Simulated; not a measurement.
# ReSi2Ru2, a composed functional: a self-consistent calculation at fixed positions

Program: an electronic-structure code (development build), plane waves with its own PAW datasets. The cell is a known structure type with other elements put in, then strained and with its atoms displaced. It was generated, and needn't be a real material.

## Input

Lengths are in Å, energies in eV and positions fractional. Keys for the starting density, mixing and convergence are left out.

```yaml
crystal:
  lattice:
    - [-0.113997, 4.12971, -0.021184]
    - [3.954289, -0.113997, -0.008793]
    - [1.930402, 2.032567, -4.58413]
  atoms:
    - { symbol: Re, position: [0.987811, 0.034926, 0.000377] }
    - { symbol: Si, position: [0.367317, 0.378398, 0.27022] }
    - { symbol: Si, position: [0.629102, 0.679491, 0.792522] }
    - { symbol: Ru, position: [0.789537, 0.237366, 0.467882] }
    - { symbol: Ru, position: [0.229127, 0.815574, 0.474204] }
kpoints:
  mp_grid: { grid: [3, 3, 3], shift: [0, 0, 0] }
magnetization:
  spin_polarized: false
scf:
  occupations: { method: cold, width: 0.0425 }
hamiltonian:
  pseudopotentials: { kind: paw }
  xc:
    exchange: pbe
    correlation: pbe
    exx: { coeff: 0.358, omega: 0.202 }
basis:
  ecutwfc: 420
```

## Result

The hybrid ran on the mesh above. Its free energy and density were then corrected to a 5×5×4 mesh, by adding the change that a PBE run showed between the two meshes.

- Free energy: -23901.5128 eV per cell, -4780.3026 eV per atom (its zero depends on the PAW datasets)
- Valence electrons: 55
- k-points at the start of the run: 14
- Spin: not polarised

Electrons near each atom are the smooth valence density's integral over a sphere (radii in Å: Re 1.40, Si 1.40, Ru 1.40). The spheres may overlap, only waves up to 11 Å⁻¹ are summed, and the values aren't ionic charges.

| Atom | Electrons |
|---|---|
| Re 1 | 13.15 |
| Si 2 | 4.95 |
| Si 3 | 4.06 |
| Ru 4 | 15.78 |
| Ru 5 | 15.77 |

Long-wave Fourier components of the smooth valence density, as its integral over the cell times exp(-iG·r), in electrons:

| h k l | d, Å | Re | Im |
|---|---|---|---|
| 0 0 1 | 4.569 | -13.5 | -4.77 |
| 1 0 1 | 3.775 | 3.30 | 0.80 |
| 1 0 0 | 3.744 | 11.9 | 0.47 |
| 0 1 1 | 3.632 | 0.88 | -1.17 |
| 0 1 0 | 3.619 | 13.1 | -2.70 |
| 1 -1 0 | 2.937 | -7.55 | 0.86 |
| 1 1 1 | 2.776 | -8.97 | -0.91 |
| 1 -1 1 | 2.475 | 19.7 | 5.88 |
| 1 -1 -1 | 2.466 | 20.1 | 0.90 |
| 1 0 2 | 2.463 | 9.10 | 0.98 |
| 1 0 -1 | 2.438 | 3.73 | 1.39 |
| 0 1 2 | 2.418 | 10.6 | -0.71 |
| 0 1 -1 | 2.406 | 3.47 | -0.14 |
| 1 1 2 | 2.383 | 21.0 | 0.98 |

This state isn't known to be the ground state.
